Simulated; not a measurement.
# GdH2, a composed functional: a self-consistent calculation at fixed positions

Program: an electronic-structure code (development build), plane waves with its own PAW datasets. The cell is strained, with displaced atoms. It was generated, and needn't be a real material.

## Input

Lengths are in Å, energies in eV and positions fractional. Keys for the starting density, mixing and convergence are left out.

```yaml
crystal:
  lattice:
    - [0.013285, 2.590924, 2.649318]
    - [2.67888, -3.2e-05, 2.662635]
    - [2.678744, 2.604106, 0.000104]
  atoms:
    - { symbol: Gd, position: [0.046641, 0.011595, 0.019307] }
    - { symbol: H, position: [0.276902, 0.189585, 0.264489] }
    - { symbol: H, position: [0.701095, 0.731994, 0.769537] }
kpoints:
  mp_grid: { grid: [6, 6, 6], shift: [0.5, 0.0, 0.0] }
magnetization:
  spin_polarized: false
scf:
  occupations: { method: cold, width: 0.0507 }
hamiltonian:
  pseudopotentials: { kind: paw }
  xc: { exchange: r2scan, correlation: pbe }
basis:
  ecutwfc: 500
```

## Result

- Free energy: -9370.9797 eV per cell, -3123.6599 eV per atom (its zero depends on the PAW datasets)
- Energy extrapolated to zero smearing: -9370.9812 eV per cell
- Valence electrons: 20
- k-points at the start of the run: 108
- Spin: not polarised

Electrons near each atom are the smooth valence density's integral over a sphere (radii in Å: Gd 1.40, H 0.66). The spheres may overlap, only waves up to 11 Å⁻¹ are summed, and the values aren't ionic charges.

| Atom | Electrons |
|---|---|
| Gd 1 | 15.92 |
| H 2 | 0.72 |
| H 3 | 0.72 |

Long-wave Fourier components of the smooth valence density, as the integral over the cell of the density times exp(-iG·r), in electrons:

| h k l | d, Å | Re | Im |
|---|---|---|---|
| 0 0 1 | 3.055 | 10.7 | -1.30 |
| 0 1 0 | 3.055 | 11.0 | -0.72 |
| 1 1 1 | 3.055 | 9.64 | -4.96 |
| 1 0 0 | 3.035 | 9.83 | -3.08 |
| 0 1 1 | 2.672 | 7.87 | -2.05 |
| 1 1 0 | 2.656 | 7.43 | -3.87 |
| 1 0 1 | 2.598 | 7.05 | -3.67 |
| 1 2 1 | 1.889 | 5.99 | -2.83 |
| 1 0 -1 | 1.879 | 6.82 | -0.87 |
| 1 1 2 | 1.867 | 5.80 | -3.32 |
| 0 1 -1 | 1.862 | 6.76 | 0.60 |
| 1 -1 0 | 1.858 | 6.59 | -1.44 |
| 2 1 1 | 1.852 | 5.00 | -3.89 |
| 1 2 2 | 1.610 | 3.44 | -2.73 |

A later search on this cell and these settings reached a state 4.9 meV per atom lower, so the state above isn't the ground state. Spin polarisation was switched off, and a magnetic state may lie much lower.
